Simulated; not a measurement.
# Sm2Sn2Sb3As, PBE: a self-consistent calculation at fixed positions

Program: an electronic-structure code (development build), plane waves with its own PAW datasets. The cell is a crystal's, with a point defect. It was generated, and needn't be a real material.

## Input

Lengths are in Å, energies in eV and positions fractional. Keys for the starting density, mixing and convergence are left out.

```yaml
crystal:
  lattice:
    - [4.377434, 0.06303, -0.018639]
    - [2.027122, -11.498293, 0.018314]
    - [0.018739, 0.010837, -4.296166]
  atoms:
    - { symbol: Sm, position: [0.1355, 0.726506, 0.740749] }
    - { symbol: Sm, position: [0.891434, 0.27927, 0.251514] }
    - { symbol: Sn, position: [0.156514, 0.006152, 0.999827] }
    - { symbol: Sn, position: [0.857441, 0.993584, 0.499157] }
    - { symbol: Sb, position: [0.417012, 0.188435, 0.733237] }
    - { symbol: Sb, position: [0.588796, 0.821137, 0.251949] }
    - { symbol: As, position: [0.735816, 0.497137, 0.744836] }
    - { symbol: Sb, position: [0.243612, 0.513333, 0.285613] }
kpoints:
  mp_grid: { grid: [4, 2, 4], shift: [0.5, 0.0, 0.0] }
magnetization:
  spin_polarized: false
scf:
  occupations: { method: fermi_dirac }
  lower_state_search: "off"
hamiltonian:
  pseudopotentials: { kind: paw }
  xc: pbe
basis:
  ecutwfc: 420
```

## Result

- Free energy: -52840.8276 eV per cell, -6605.1035 eV per atom (its zero depends on the PAW datasets)
- Energy extrapolated to zero smearing: -52840.0075 eV per cell
- Valence electrons: 120
- k-points at the start of the run: 16
- Spin: not polarised

Electrons near each atom are the smooth valence density's integral over a sphere (radii in Å: Sm 1.40, Sn 1.40, Sb 1.40, As 1.40). The spheres may overlap, only waves up to 11 Å⁻¹ are summed, and the values aren't ionic charges.

| Atom | Electrons |
|---|---|
| Sm 1 | 13.70 |
| Sm 2 | 13.68 |
| Sn 3 | 12.55 |
| Sn 4 | 12.58 |
| Sb 5 | 13.21 |
| Sb 6 | 13.24 |
| As 7 | 13.84 |
| Sb 8 | 13.04 |

Long-wave Fourier components of the smooth valence density, as its integral over the cell times exp(-iG·r), in electrons:

| h k l | d, Å | Re | Im |
|---|---|---|---|
| 0 1 0 | 11.526 | 4.47 | 0.70 |
| 0 2 0 | 5.763 | 7.38 | 0.32 |
| 1 0 0 | 4.322 | 8.66 | -0.80 |
| 0 0 1 | 4.296 | -5.01 | 0.99 |
| 1 1 0 | 4.277 | 7.72 | -1.71 |
| 0 1 -1 | 4.032 | 2.98 | 0.89 |
| 0 1 1 | 4.019 | 1.85 | -2.07 |
| 1 -1 0 | 3.850 | -2.72 | -0.39 |
| 0 3 0 | 3.842 | -12.3 | 3.32 |
| 1 2 0 | 3.757 | -7.30 | 2.53 |
| 0 2 -1 | 3.452 | -20.0 | -0.65 |
| 0 2 1 | 3.437 | 17.8 | 0.05 |
| 1 -2 0 | 3.220 | 22.3 | 1.98 |
| 1 3 0 | 3.130 | 24.8 | -2.89 |

This state isn't known to be the ground state.
